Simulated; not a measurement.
# SmNi2Sn2, PBEsol: a self-consistent calculation at fixed positions

Program: an electronic-structure code (development build), plane waves with its own PAW datasets. The cell is strained, with displaced atoms. It was generated, and needn't be a real material.

## Input

Lengths are in Å, energies in eV and positions fractional. Keys for the starting density, mixing and convergence are left out.

```yaml
crystal:
  lattice:
    - [-0.029237, 4.440181, -0.009056]
    - [4.347881, -0.029237, 0.031726]
    - [2.12287, 2.215876, -5.121423]
  atoms:
    - { symbol: Sm, position: [0.001319, 0.968054, 0.999279] }
    - { symbol: Ni, position: [0.743893, 0.225795, 0.4917] }
    - { symbol: Ni, position: [0.294262, 0.74715, 0.497123] }
    - { symbol: Sn, position: [0.422075, 0.363114, 0.25214] }
    - { symbol: Sn, position: [0.664869, 0.65196, 0.755582] }
kpoints:
  mp_grid: { grid: [5, 5, 4], shift: [0.0, 0.5, 0.0] }
magnetization:
  spin_polarized: false
scf:
  occupations: { method: fermi_dirac }
  lower_state_search: "off"
hamiltonian:
  pseudopotentials: { kind: paw }
  xc: pbesol
basis:
  ecutwfc: 420
```

## Result

- Free energy: -31651.4102 eV per cell, -6330.2820 eV per atom (its zero depends on the PAW datasets)
- Energy extrapolated to zero smearing: -31650.9624 eV per cell
- Valence electrons: 80
- k-points at the start of the run: 51
- Spin: not polarised

Electrons near each atom are the smooth valence density's integral over a sphere (radii in Å: Sm 1.40, Ni 1.38, Sn 1.40). The spheres may overlap, only waves up to 11 Å⁻¹ are summed, and the values aren't ionic charges.

| Atom | Electrons |
|---|---|
| Sm 1 | 13.65 |
| Ni 2 | 17.74 |
| Ni 3 | 17.65 |
| Sn 4 | 12.64 |
| Sn 5 | 12.60 |

Long-wave Fourier components of the smooth valence density, as its integral over the cell times exp(-iG·r), in electrons:

| h k l | d, Å | Re | Im |
|---|---|---|---|
| 0 0 1 | 5.132 | -19.7 | -1.09 |
| 1 0 1 | 4.081 | 2.82 | 3.70 |
| 1 0 0 | 4.069 | -7.93 | 4.48 |
| 0 1 0 | 4.024 | 0.38 | 2.97 |
| 0 1 1 | 3.983 | -7.81 | 3.07 |
| 1 -1 0 | 3.127 | -2.07 | 0.03 |
| 1 1 1 | 3.086 | -2.57 | -3.90 |
| 1 0 2 | 2.715 | 12.8 | -3.06 |
| 0 1 -1 | 2.708 | 17.9 | 1.19 |
| 1 0 -1 | 2.705 | 21.1 | -3.15 |
| 1 -1 1 | 2.686 | 30.8 | -5.38 |
| 0 1 2 | 2.670 | 18.7 | 1.15 |
| 1 -1 -1 | 2.655 | 34.3 | -8.11 |
| 1 1 0 | 2.653 | 30.9 | 1.08 |

This state isn't known to be the ground state.
